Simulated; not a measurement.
# SiLiGa, r2SCAN with spin-orbit coupling: a self-consistent calculation at fixed positions

Program: an electronic-structure code (development build), plane waves with its own PAW datasets. The cell is strained, with displaced atoms. It was generated, and needn't be a real material.

## Input

Lengths are in Å, energies in eV and positions fractional. Keys for the starting density, mixing and convergence are left out.

```yaml
crystal:
  lattice:
    - [0.035394, 3.098431, 3.095259]
    - [3.102779, 0.025565, 3.105088]
    - [3.039307, 3.044788, 0.089038]
  atoms:
    - { symbol: Si, position: [0.491505, 0.487941, 0.527387] }
    - { symbol: Li, position: [0.034418, 0.983901, 0.96817] }
    - { symbol: Ga, position: [0.225893, 0.242509, 0.272103] }
kpoints:
  mp_grid: { grid: [5, 5, 5], shift: [0.0, 0.5, 0.0] }
magnetization:
  noncollinear: true
  spin_orbit: true
scf:
  occupations: { method: fermi_dirac, width: 0.0357 }
hamiltonian:
  pseudopotentials: { kind: paw_fr }
  xc: r2scan
basis:
  ecutwfc: 500
```

## Result

- Free energy: -4632.1503 eV per cell, -1544.0501 eV per atom (its zero depends on the PAW datasets)
- Energy extrapolated to zero smearing: -4632.1503 eV per cell
- Valence electrons: 20
- k-points at the start of the run: 63
- Spin: spinor wavefunctions, with every site's spin moment under 0.01 μB

Electrons near each atom are the smooth valence density's integral over a sphere (radii in Å: Si 1.40, Li 1.40, Ga 1.40). The spheres may overlap, only waves up to 11 Å⁻¹ are summed, and the values aren't ionic charges.

| Atom | Electrons |
|---|---|
| Si 1 | 3.11 |
| Li 2 | 2.68 |
| Ga 3 | 12.11 |

Long-wave Fourier components of the smooth valence density, as the integral over the cell of the density times exp(-iG·r), in electrons:

| h k l | d, Å | Re | Im |
|---|---|---|---|
| 1 1 1 | 3.586 | -0.23 | 10.2 |
| 0 1 0 | 3.546 | 0.85 | -9.81 |
| 1 0 0 | 3.531 | 1.84 | -10.3 |
| 0 0 1 | 3.449 | -0.94 | -8.99 |
| 1 0 1 | 3.058 | -6.27 | -0.26 |
| 1 1 0 | 3.054 | -6.10 | -1.90 |
| 0 1 1 | 3.052 | -6.31 | 1.30 |
| 1 2 1 | 2.195 | 9.07 | 1.09 |
| 2 1 1 | 2.190 | 8.92 | 1.35 |
| 1 -1 0 | 2.171 | 8.92 | 0.28 |
| 1 1 2 | 2.150 | 8.82 | -0.16 |
| 0 1 -1 | 2.133 | 8.72 | 1.21 |
| 1 0 -1 | 2.124 | 8.35 | 1.46 |
| 2 2 1 | 1.870 | 3.24 | -6.30 |

This state isn't known to be the ground state.
